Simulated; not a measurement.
# CrFe, PBE: a self-consistent calculation at fixed positions

Program: an electronic-structure code (development build), plane waves with its own PAW datasets. The cell is a known structure type with other elements put in, at an estimated volume. It was generated, and needn't be a real material.

## Input

Lengths are in Å, energies in eV and positions fractional. Keys for the starting density, mixing and convergence are left out.

```yaml
crystal:
  lattice:
    - [2.55611375, 0.0, 0.0]
    - [-1.27805688, 2.21365945, 0.0]
    - [0.0, 0.0, 4.14090428]
  atoms:
    - { symbol: Cr, position: [0.333333333, 0.666666667, 0.25], spin: 2.36, spin_axis: [-0.79355, 0.18997, -0.5781] }
    - { symbol: Fe, position: [0.666666667, 0.333333333, 0.75], spin: 3.14, spin_axis: [-0.83474, -0.54089, 0.10319] }
kpoints:
  mp_grid: { grid: [8, 8, 4], shift: [0.0, 0.0, 0.0] }
magnetization:
  noncollinear: true
  spin_orbit: false
scf:
  occupations: { method: fermi_dirac, width: 0.0265 }
hamiltonian:
  pseudopotentials: { kind: paw }
  xc: pbe
basis:
  ecutwfc: 420
```

## Result

The moments were held by a constraint that the input above leaves out: spin_locking {"lock_directions": true}.

- Free energy: -7857.8133 eV per cell, -3928.9067 eV per atom (its zero depends on the PAW datasets)
- Energy extrapolated to zero smearing: -7857.8097 eV per cell
- Valence electrons: 30
- k-points at the start of the run: 30
- Spin: spinor wavefunctions
- Total spin moment of the cell: about (0.0, 0.0, 0.0) μB

Electrons near each atom are the smooth valence density's integral over a sphere (radii in Å: Cr 1.40, Fe 1.40). The spheres may overlap, only waves up to 11 Å⁻¹ are summed, and the values aren't ionic charges. The spin moments are the program's own, under a smooth weight round each atom that overlaps its neighbours', so an atom can show some of a neighbour's spin and they needn't add up to the total.

| Atom | Electrons | Spin moment (x, y, z), μB |
|---|---|---|
| Cr 1 | 13.82 | 0.00, 0.00, 0.00 |
| Fe 2 | 16.09 | -0.01, -0.01, 0.00 |

Long-wave Fourier components of the smooth valence density, as its integral over the cell times exp(-iG·r), in electrons:

| h k l | d, Å | Re | Im |
|---|---|---|---|
| 0 0 1 | 4.141 | 0.00 | 2.10 |
| 1 0 0 | 2.214 | -8.22 | 1.66 |
| 0 1 0 | 2.214 | -8.22 | -1.66 |
| 1 -1 0 | 2.214 | -8.22 | -1.66 |
| 0 0 2 | 2.071 | -15.4 | 0.00 |
| 1 0 1 | 1.952 | -12.6 | -0.89 |
| 1 0 -1 | 1.952 | 12.6 | 0.89 |
| 0 1 1 | 1.952 | 12.6 | -0.89 |
| 0 1 -1 | 1.952 | -12.6 | 0.89 |
| 1 -1 1 | 1.952 | 12.6 | -0.89 |
| 1 -1 -1 | 1.952 | -12.6 | 0.89 |
| 1 0 2 | 1.512 | 5.25 | -1.25 |
| 1 0 -2 | 1.512 | 5.25 | -1.25 |
| 0 1 2 | 1.512 | 5.25 | 1.25 |
